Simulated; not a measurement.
# O4Ni2, PBE +U: a self-consistent calculation at fixed positions

Program: an electronic-structure code (development build), plane waves with its own PAW datasets. The cell is a known structure type with other elements put in, at an estimated volume. It was generated, and needn't be a real material.

## Input

Lengths are in Å, energies in eV and positions fractional. Keys for the starting density, mixing and convergence are left out.

```yaml
crystal:
  lattice:
    - [4.590983, 0.0, 0.0]
    - [0.0, 4.590983, 0.0]
    - [0.0, 0.0, 2.664821]
  atoms:
    - { symbol: O, position: [0.3018, 0.3018, 0.0] }
    - { symbol: O, position: [0.1982, 0.8018, 0.5] }
    - { symbol: O, position: [0.6982, 0.6982, 0.0] }
    - { symbol: O, position: [0.8018, 0.1982, 0.5] }
    - { symbol: Ni, position: [0.0, 0.0, 0.0], spin: 2, spin_axis: [1.0, 0.0, 0.0] }
    - { symbol: Ni, position: [0.5, 0.5, 0.5], spin: 2, spin_axis: [-0.5, 0.86602, 0.0] }
kpoints:
  mp_grid: { grid: [4, 4, 7], shift: [0.5, 0.5, 0.5] }
magnetization:
  noncollinear: true
  spin_orbit: false
scf:
  occupations: { method: fermi_dirac, width: 0.0128 }
hamiltonian:
  pseudopotentials: { kind: paw }
  xc: pbe
  hubbard:
    projectors: all-electron-ortho-atomic
    sites: [{ species: Ni, l: d, u_eff: 4.04 }]
basis:
  ecutwfc: 420
```

## Result

- Free energy: -13937.7515 eV per cell, -2322.9586 eV per atom (its zero depends on the PAW datasets)
- Energy extrapolated to zero smearing: -13937.7507 eV per cell
- Valence electrons: 60
- k-points at the start of the run: 32
- Spin: spinor wavefunctions
- Total spin moment of the cell: about (1.5, 2.6, 0.0) μB

Electrons near each atom are the smooth valence density's integral over a sphere (radii in Å: O 0.95, Ni 1.38). The spheres may overlap, only waves up to 11 Å⁻¹ are summed, and the values aren't ionic charges. The spin moments are the program's own, under a smooth weight round each atom that overlaps its neighbours', so an atom can show some of a neighbour's spin and they needn't add up to the total.

| Atom | Electrons | Spin moment (x, y, z), μB |
|---|---|---|
| O 1 | 5.59 | 0.20, 0.34, 0.00 |
| O 2 | 5.59 | 0.20, 0.34, 0.00 |
| O 3 | 5.59 | 0.20, 0.34, 0.00 |
| O 4 | 5.59 | 0.20, 0.34, 0.00 |
| Ni 5 | 18.96 | 0.49, 0.84, 0.00 |
| Ni 6 | 18.96 | 0.49, 0.84, 0.00 |

Eigenvalues of the Hubbard occupation matrices (spin and orbital together):

- Ni 5 3d: 0.34 0.42 0.68 0.87 0.93 0.95 0.99 0.99 0.99 1.00
- Ni 6 3d: 0.34 0.42 0.68 0.87 0.93 0.95 0.99 0.99 0.99 1.00

Long-wave Fourier components of the smooth valence density, as the integral over the cell of the density times exp(-iG·r), in electrons:

| h k l | d, Å | Re | Im |
|---|---|---|---|
| 1 1 0 | 3.246 | 29.5 | 0.00 |
| 1 -1 0 | 3.246 | 29.5 | 0.00 |
| 0 1 1 | 2.305 | 18.6 | 0.00 |
| 0 1 -1 | 2.305 | 18.6 | 0.00 |
| 1 0 1 | 2.305 | 18.6 | 0.00 |
| 1 0 -1 | 2.305 | 18.6 | 0.00 |
| 0 2 0 | 2.296 | 12.0 | 0.00 |
| 2 0 0 | 2.296 | 12.0 | 0.00 |
| 1 1 1 | 2.060 | -11.1 | 0.00 |
| 1 1 -1 | 2.060 | -11.1 | 0.00 |
| 1 -1 1 | 2.060 | 11.1 | 0.00 |
| 1 -1 -1 | 2.060 | 11.1 | 0.00 |
| 1 2 0 | 2.053 | 7.11 | 0.00 |
| 1 -2 0 | 2.053 | -7.11 | 0.00 |

A later search on this cell and these settings reached a state 7.9 meV per atom lower, so the state above isn't the ground state.
